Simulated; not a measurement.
# MgSbCu, PBEsol: a self-consistent calculation at fixed positions

Program: an electronic-structure code (development build), plane waves with its own PAW datasets. The cell is a crystal's, with a point defect. It was generated, and needn't be a real material.

## Input

Lengths are in Å, energies in eV and positions fractional. Keys for the starting density, mixing and convergence are left out.

```yaml
crystal:
  lattice:
    - [-0.069142, 3.172531, 3.015127]
    - [3.139803, 0.0002, 2.945785]
    - [3.122794, 3.08618, 0.017209]
  atoms:
    - { symbol: Mg, position: [0.068093, 0.003946, 0.949563] }
    - { symbol: Sb, position: [0.450999, 0.546747, 0.514563] }
    - { symbol: Cu, position: [0.265472, 0.288607, 0.228589] }
kpoints:
  mp_grid: { grid: [5, 5, 5], shift: [0.0, 0.5, 0.0] }
magnetization:
  spin_polarized: false
scf:
  occupations: { method: fermi_dirac, width: 0.0525 }
  lower_state_search: "off"
hamiltonian:
  pseudopotentials: { kind: paw }
  xc: pbesol
basis:
  ecutwfc: 420
```

## Result

- Free energy: -14909.3969 eV per cell, -4969.7990 eV per atom (its zero depends on the PAW datasets)
- Energy extrapolated to zero smearing: -14909.3945 eV per cell
- Valence electrons: 44
- k-points at the start of the run: 63
- Spin: not polarised

Electrons near each atom are the smooth valence density's integral over a sphere (radii in Å: Mg 1.40, Sb 1.40, Cu 1.40). The spheres may overlap, only waves up to 11 Å⁻¹ are summed, and the values aren't ionic charges.

| Atom | Electrons |
|---|---|
| Mg 1 | 9.07 |
| Sb 2 | 13.31 |
| Cu 3 | 18.79 |

Long-wave Fourier components of the smooth valence density, as the integral over the cell of the density times exp(-iG·r), in electrons:

| h k l | d, Å | Re | Im |
|---|---|---|---|
| 1 0 0 | 3.649 | -4.36 | -22.0 |
| 1 1 1 | 3.545 | 0.61 | 15.0 |
| 0 1 0 | 3.538 | -5.84 | -12.4 |
| 0 0 1 | 3.517 | -0.76 | -12.1 |
| 0 1 1 | 3.165 | 0.69 | 0.24 |
| 1 0 1 | 3.127 | 1.31 | 0.61 |
| 1 1 0 | 2.971 | 1.44 | 1.87 |
| 1 -1 0 | 2.255 | 23.5 | 3.13 |
| 1 1 2 | 2.195 | 24.4 | -0.84 |
| 2 1 1 | 2.185 | 23.0 | -5.41 |
| 1 0 -1 | 2.184 | 22.1 | -4.42 |
| 1 2 1 | 2.148 | 22.5 | -8.41 |
| 0 1 -1 | 2.124 | 22.7 | -7.61 |
| 1 -1 -1 | 1.923 | -0.16 | 3.66 |

This state isn't known to be the ground state.
